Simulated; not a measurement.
# O6Se4V4La4, PBE +U: a self-consistent calculation at fixed positions

Program: an electronic-structure code (development build), plane waves with its own PAW datasets. The cell is a known structure type with other elements put in, at an estimated volume. It was generated, and needn't be a real material.

## Input

Lengths are in Å, energies in eV and positions fractional. Keys for the starting density, mixing and convergence are left out.

```yaml
crystal:
  lattice:
    - [4.17349013, 4.17342923, 0.0]
    - [-4.17349013, 4.17342923, 0.0]
    - [2.08674557, 2.08671411, -9.44437155]
  atoms:
    - { symbol: O, position: [0.0, 0.25, 0.5] }
    - { symbol: O, position: [0.5, 0.75, 0.5] }
    - { symbol: O, position: [0.0, 0.75, 0.5] }
    - { symbol: O, position: [0.5, 0.25, 0.5] }
    - { symbol: O, position: [0.0, 0.5, 0.0] }
    - { symbol: O, position: [0.5, 0.0, 0.0] }
    - { symbol: Se, position: [0.09533, 0.0, 0.80934] }
    - { symbol: Se, position: [0.59533, 0.5, 0.80934] }
    - { symbol: Se, position: [0.40467, 0.5, 0.19066] }
    - { symbol: Se, position: [0.90467, 0.0, 0.19066] }
    - { symbol: V, position: [0.25, 0.75, 0.0], spin: 2.0 }
    - { symbol: V, position: [0.75, 0.25, 0.0], spin: 2.0 }
    - { symbol: V, position: [0.25, 0.25, 0.0], spin: -2.0 }
    - { symbol: V, position: [0.75, 0.75, 0.0], spin: -2.0 }
    - { symbol: La, position: [0.1837, 0.5, 0.6326] }
    - { symbol: La, position: [0.6837, 0.0, 0.6326] }
    - { symbol: La, position: [0.3163, 0.0, 0.3674] }
    - { symbol: La, position: [0.8163, 0.5, 0.3674] }
kpoints:
  mp_grid: { grid: [3, 3, 2], shift: [0.0, 0.0, 0.5] }
magnetization:
  spin_polarized: true
scf:
  occupations: { method: fermi_dirac }
hamiltonian:
  pseudopotentials: { kind: paw }
  xc: pbe
  hubbard:
    projectors: all-electron-ortho-atomic
    sites: [{ species: V, l: d, u_eff: 5.16 }]
basis:
  ecutwfc: 420
```

## Result

- Free energy: -61947.1759 eV per cell, -3441.5098 eV per atom (its zero depends on the PAW datasets)
- Energy extrapolated to zero smearing: -61947.1759 eV per cell
- Valence electrons: 196
- k-points at the start of the run: 9
- Spin: collinear
- Total spin moment of the cell: about 0.0 μB

Electrons near each atom are the smooth valence density's integral over a sphere (radii in Å: O 0.95, Se 1.40, V 1.40, La 1.40). The spheres may overlap, only waves up to 11 Å⁻¹ are summed, and the values aren't ionic charges. The spin moments are the program's own, from other spheres that don't overlap.

| Atom | Electrons | Spin moment, μB |
|---|---|---|
| O 1 | 5.66 | 0.00 |
| O 2 | 5.66 | 0.00 |
| O 3 | 5.66 | 0.00 |
| O 4 | 5.66 | 0.00 |
| O 5 | 5.74 | 0.00 |
| O 6 | 5.74 | 0.00 |
| Se 7 | 15.18 | 0.00 |
| Se 8 | 15.18 | 0.00 |
| Se 9 | 15.18 | 0.00 |
| Se 10 | 15.18 | 0.00 |
| V 11 | 12.09 | 2.17 |
| V 12 | 12.09 | 2.17 |
| V 13 | 12.09 | -2.17 |
| V 14 | 12.09 | -2.17 |
| La 15 | 8.18 | 0.00 |
| La 16 | 8.18 | 0.00 |
| La 17 | 8.18 | 0.00 |
| La 18 | 8.18 | 0.00 |

Long-wave Fourier components of the smooth valence density, as its integral over the cell times exp(-iG·r), in electrons:

| h k l | d, Å | Re | Im |
|---|---|---|---|
| 0 0 1 | 9.444 | 33.5 | 0.00 |
| 0 0 2 | 4.722 | 32.7 | 0.00 |
| 1 -1 0 | 4.075 | 22.3 | 0.00 |
| 1 -1 1 | 4.075 | 22.3 | 0.00 |
| 1 1 0 | 4.075 | 22.3 | 0.00 |
| 1 1 1 | 4.075 | 22.3 | 0.00 |
| 1 -1 2 | 3.479 | -1.63 | 0.00 |
| 1 -1 -1 | 3.479 | -1.62 | 0.00 |
| 1 1 2 | 3.479 | -1.63 | 0.00 |
| 1 1 -1 | 3.479 | -1.62 | 0.00 |
| 0 0 3 | 3.148 | -1.56 | 0.00 |
| 0 2 0 | 2.951 | 16.9 | 0.00 |
| 2 0 1 | 2.951 | 16.9 | 0.00 |
| 0 2 1 | 2.817 | -0.10 | 0.00 |

This state isn't known to be the ground state.
